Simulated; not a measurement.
# As4Pa2, r2SCAN: a self-consistent calculation at fixed positions

Program: an electronic-structure code (development build), plane waves with its own PAW datasets. The cell is strained, with displaced atoms. It was generated, and needn't be a real material.

## Input

Lengths are in Å, energies in eV and positions fractional. Keys for the starting density, mixing and convergence are left out.

```yaml
crystal:
  lattice:
    - [4.14886, 0.051655, -0.005793]
    - [0.051655, 3.959283, 0.020507]
    - [-0.011865, 0.042, 8.552923]
  atoms:
    - { symbol: As, position: [0.044102, 0.515744, 0.313621] }
    - { symbol: As, position: [0.55712, 0.033222, 0.642111] }
    - { symbol: As, position: [0.926499, 0.010243, 0.970601] }
    - { symbol: As, position: [0.5396, 0.473668, 0.980291] }
    - { symbol: Pa, position: [0.986677, 0.537588, 0.748402] }
    - { symbol: Pa, position: [0.545555, 0.966797, 0.277234] }
kpoints:
  mp_grid: { grid: [4, 5, 2], shift: [0.0, 0.0, 0.5] }
magnetization:
  spin_polarized: false
scf:
  occupations: { method: fermi_dirac }
  lower_state_search: "off"
hamiltonian:
  pseudopotentials: { kind: paw }
  xc: r2scan
basis:
  ecutwfc: 500
```

## Result

- Free energy: -46777.8960 eV per cell, -7796.3160 eV per atom (its zero depends on the PAW datasets)
- Energy extrapolated to zero smearing: -46777.8181 eV per cell
- Valence electrons: 86
- k-points at the start of the run: 20
- Spin: not polarised

Electrons near each atom are the smooth valence density's integral over a sphere (radii in Å: As 1.40, Pa 1.40). The spheres may overlap, only waves up to 11 Å⁻¹ are summed, and the values aren't ionic charges.

| Atom | Electrons |
|---|---|
| As 1 | 14.30 |
| As 2 | 14.23 |
| As 3 | 14.34 |
| As 4 | 14.27 |
| Pa 5 | 9.77 |
| Pa 6 | 9.63 |

Long-wave Fourier components of the smooth valence density, as its integral over the cell times exp(-iG·r), in electrons:

| h k l | d, Å | Re | Im |
|---|---|---|---|
| 0 0 1 | 8.553 | 11.5 | 2.51 |
| 0 0 2 | 4.276 | -2.76 | 6.62 |
| 1 0 0 | 4.148 | -0.22 | 11.9 |
| 0 1 0 | 3.958 | -0.08 | -0.85 |
| 1 0 -1 | 3.736 | 8.69 | 11.7 |
| 1 0 1 | 3.728 | -3.54 | 0.58 |
| 0 1 1 | 3.606 | -0.52 | 5.99 |
| 0 1 -1 | 3.578 | -6.57 | -9.48 |
| 1 0 -2 | 2.982 | -9.06 | -9.60 |
| 1 0 2 | 2.973 | -3.36 | 21.6 |
| 0 1 2 | 2.920 | 2.38 | -18.4 |
| 1 1 0 | 2.901 | -7.17 | 12.9 |
| 0 1 -2 | 2.890 | 7.16 | 9.61 |
| 0 0 3 | 2.851 | 37.1 | 16.0 |

This state isn't known to be the ground state.
